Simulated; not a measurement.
# U2Bi2, r2SCAN: a self-consistent calculation at fixed positions

Program: an electronic-structure code (development build), plane waves with its own PAW datasets. The cell matches entry 9008755 of the Crystallography Open Database, at 1.014 times its volume per atom.

## Input

Lengths are in Å, energies in eV and positions fractional. Keys for the starting density, mixing and convergence are left out.

```yaml
crystal:
  lattice:
    - [0.0, 3.19718883, 3.19718883]
    - [3.19718883, 0.0, 3.19718883]
    - [6.39437766, 6.39437766, 0.0]
  atoms:
    - { symbol: U, position: [0.0, 0.0, 0.0], spin: 2.0 }
    - { symbol: U, position: [0.0, 0.0, 0.5], spin: 2.0 }
    - { symbol: Bi, position: [0.5, 0.5, 0.25] }
    - { symbol: Bi, position: [0.5, 0.5, 0.75] }
kpoints:
  mp_grid: { grid: [5, 5, 3], shift: [0.5, 0.5, 0.5] }
magnetization:
  spin_polarized: true
scf:
  occupations: { method: fermi_dirac, width: 0.0462 }
hamiltonian:
  pseudopotentials: { kind: paw }
  xc: r2scan
basis:
  ecutwfc: 500
```

## Result

- Free energy: -53021.9972 eV per cell, -13255.4993 eV per atom (its zero depends on the PAW datasets)
- Energy extrapolated to zero smearing: -53021.9951 eV per cell
- Valence electrons: 58
- k-points at the start of the run: 38 (the crystal's symmetry wasn't imposed)
- Spin: collinear
- Total spin moment of the cell: about 5.9 μB

Electrons near each atom are the smooth valence density's integral over a sphere (radii in Å: U 1.40, Bi 1.40). The spheres may overlap, only waves up to 11 Å⁻¹ are summed, and the values aren't ionic charges. The spin moments are the program's own, from other spheres that don't overlap.

| Atom | Electrons | Spin moment, μB |
|---|---|---|
| U 1 | 10.87 | 2.72 |
| U 2 | 10.87 | 2.72 |
| Bi 3 | 13.15 | -0.09 |
| Bi 4 | 13.15 | -0.09 |

Long-wave Fourier components of the smooth valence density, as the integral over the cell of the density times exp(-iG·r), in electrons:

| h k l | d, Å | Re | Im |
|---|---|---|---|
| 0 0 2 | 3.692 | -4.75 | 0.00 |
| 0 1 0 | 3.692 | -4.74 | 0.00 |
| 1 0 0 | 3.692 | -4.77 | 0.00 |
| 1 1 2 | 3.692 | -4.75 | 0.00 |
| 0 1 2 | 3.197 | 29.1 | 0.00 |
| 1 0 2 | 3.197 | 29.2 | 0.00 |
| 1 1 0 | 3.197 | 29.2 | 0.00 |
| 0 1 -2 | 2.261 | 17.0 | 0.00 |
| 1 0 -2 | 2.261 | 17.0 | 0.00 |
| 1 1 4 | 2.261 | 17.0 | 0.00 |
| 1 2 2 | 2.261 | 17.0 | 0.00 |
| 1 -1 0 | 2.261 | 17.0 | 0.00 |
| 2 1 2 | 2.261 | 17.0 | 0.00 |
| 1 2 4 | 1.928 | -4.05 | 0.00 |

This state isn't known to be the ground state. An open f shell has many self-consistent states, and a run often ends in a higher one.
